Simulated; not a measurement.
# CuCrS2, r2SCAN: a self-consistent calculation at fixed positions

Program: an electronic-structure code (development build), plane waves with its own PAW datasets. The cell matches entry 9012113 of the Crystallography Open Database, at 0.965 times its volume per atom.

## Input

Lengths are in Å, energies in eV and positions fractional. Keys for the starting density, mixing and convergence are left out.

```yaml
crystal:
  lattice:
    - [1.72001393, 0.99305458, 6.15862024]
    - [-1.72001393, 0.99305458, 6.15862024]
    - [0.0, -1.98609927, 6.15862024]
  atoms:
    - { symbol: Cu, position: [0.1481, 0.1481, 0.1481] }
    - { symbol: Cr, position: [0.0, 0.0, 0.0] }
    - { symbol: S, position: [0.2657, 0.2657, 0.2657] }
    - { symbol: S, position: [0.7425, 0.7425, 0.7425] }
kpoints:
  mp_grid: { grid: [6, 6, 6], shift: [0.0, 0.0, 0.0] }
magnetization:
  spin_polarized: false
scf:
  occupations: { method: fermi_dirac }
  lower_state_search: "off"
hamiltonian:
  pseudopotentials: { kind: paw }
  xc: r2scan
basis:
  ecutwfc: 500
```

## Result

- Free energy: -11826.8919 eV per cell, -2956.7230 eV per atom (its zero depends on the PAW datasets)
- Energy extrapolated to zero smearing: -11826.8040 eV per cell
- Valence electrons: 45
- k-points at the start of the run: 32
- Spin: not polarised

Electrons near each atom are the smooth valence density's integral over a sphere (radii in Å: Cu 1.40, Cr 1.40, S 1.32). The spheres may overlap, only waves up to 11 Å⁻¹ are summed, and the values aren't ionic charges.

| Atom | Electrons |
|---|---|
| Cu 1 | 18.69 |
| Cr 2 | 13.56 |
| S 3 | 5.58 |
| S 4 | 5.58 |

Long-wave Fourier components of the smooth valence density, as its integral over the cell times exp(-iG·r), in electrons:

| h k l | d, Å | Re | Im |
|---|---|---|---|
| 1 1 1 | 6.159 | -1.96 | -6.17 |
| 2 2 2 | 3.079 | 15.8 | 10.3 |
| 0 0 1 | 2.941 | 17.5 | -11.6 |
| 0 1 0 | 2.941 | 17.5 | -11.6 |
| 1 0 0 | 2.941 | 17.5 | -11.6 |
| 1 1 0 | 2.835 | 0.27 | -13.3 |
| 0 1 1 | 2.835 | 0.27 | -13.3 |
| 1 0 1 | 2.835 | 0.27 | -13.3 |
| 1 2 1 | 2.504 | 0.42 | 6.94 |
| 2 1 1 | 2.504 | 0.42 | 6.94 |
| 1 1 2 | 2.504 | 0.42 | 6.94 |
| 2 2 1 | 2.319 | 5.86 | 12.8 |
| 1 2 2 | 2.319 | 5.86 | 12.8 |
| 2 1 2 | 2.319 | 5.86 | 12.8 |

This state isn't known to be the ground state.
